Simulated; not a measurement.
# P2Fe2Se6, PBE: a self-consistent calculation at fixed positions

Program: an electronic-structure code (development build), plane waves with its own PAW datasets. The cell is strained, with displaced atoms. It was generated, and needn't be a real material.

## Input

Lengths are in Å, energies in eV and positions fractional. Keys for the starting density, mixing and convergence are left out.

```yaml
crystal:
  lattice:
    - [6.263064, -0.017669, 0.002048]
    - [-3.146834, 5.491654, -0.030552]
    - [-3.134475, 1.800521, 6.630723]
  atoms:
    - { symbol: P, position: [0.533507, 0.449548, 0.673613] }
    - { symbol: Fe, position: [0.859817, 0.211426, 0.531589] }
    - { symbol: Fe, position: [0.165771, 0.842036, 0.49801] }
    - { symbol: Se, position: [0.589197, 0.08442, 0.748522] }
    - { symbol: Se, position: [0.95825, 0.773734, 0.751499] }
    - { symbol: Se, position: [0.212695, 0.397397, 0.754338] }
    - { symbol: P, position: [0.456805, 0.590433, 0.324239] }
    - { symbol: Se, position: [0.420895, 0.90105, 0.217435] }
    - { symbol: Se, position: [0.067966, 0.245517, 0.23906] }
    - { symbol: Se, position: [0.739378, 0.611502, 0.237754] }
kpoints:
  mp_grid: { grid: [4, 4, 3], shift: [0.0, 0.0, 0.5] }
magnetization:
  spin_polarized: false
scf:
  occupations: { method: gaussian, width: 0.0653 }
  lower_state_search: "off"
hamiltonian:
  pseudopotentials: { kind: paw }
  xc: pbe
basis:
  ecutwfc: 420
```

## Result

- Free energy: -43284.1008 eV per cell, -4328.4101 eV per atom (its zero depends on the PAW datasets)
- Energy extrapolated to zero smearing: -43284.0963 eV per cell
- Valence electrons: 138
- k-points at the start of the run: 26
- Spin: not polarised

Electrons near each atom are the smooth valence density's integral over a sphere (radii in Å: P 1.39, Fe 1.40, Se 1.40). The spheres may overlap, only waves up to 11 Å⁻¹ are summed, and the values aren't ionic charges.

| Atom | Electrons |
|---|---|
| P 1 | 4.78 |
| Fe 2 | 15.42 |
| Fe 3 | 15.24 |
| Se 4 | 14.98 |
| Se 5 | 14.85 |
| Se 6 | 15.18 |
| P 7 | 5.72 |
| Se 8 | 15.40 |
| Se 9 | 14.88 |
| Se 10 | 15.18 |

Long-wave Fourier components of the smooth valence density, as its integral over the cell times exp(-iG·r), in electrons:

| h k l | d, Å | Re | Im |
|---|---|---|---|
| 0 0 1 | 6.641 | -27.4 | 2.99 |
| 0 1 0 | 5.301 | 8.91 | 0.43 |
| 1 -1 -1 | 5.250 | 5.58 | 7.83 |
| 1 0 0 | 5.228 | 13.8 | -2.55 |
| 1 -1 0 | 4.794 | -10.2 | 4.06 |
| 0 1 1 | 4.781 | 2.65 | 4.89 |
| 1 0 -1 | 4.774 | -14.4 | -6.13 |
| 0 1 -1 | 3.707 | -15.4 | 0.26 |
| 1 -1 -2 | 3.667 | -16.9 | -12.0 |
| 1 0 1 | 3.660 | -12.8 | 6.53 |
| 0 0 2 | 3.321 | -47.1 | -11.8 |
| 1 -1 1 | 3.226 | 12.9 | -3.50 |
| 1 0 -2 | 3.219 | 6.77 | -1.66 |
| 0 1 2 | 3.207 | 4.63 | -5.51 |

This state isn't known to be the ground state.
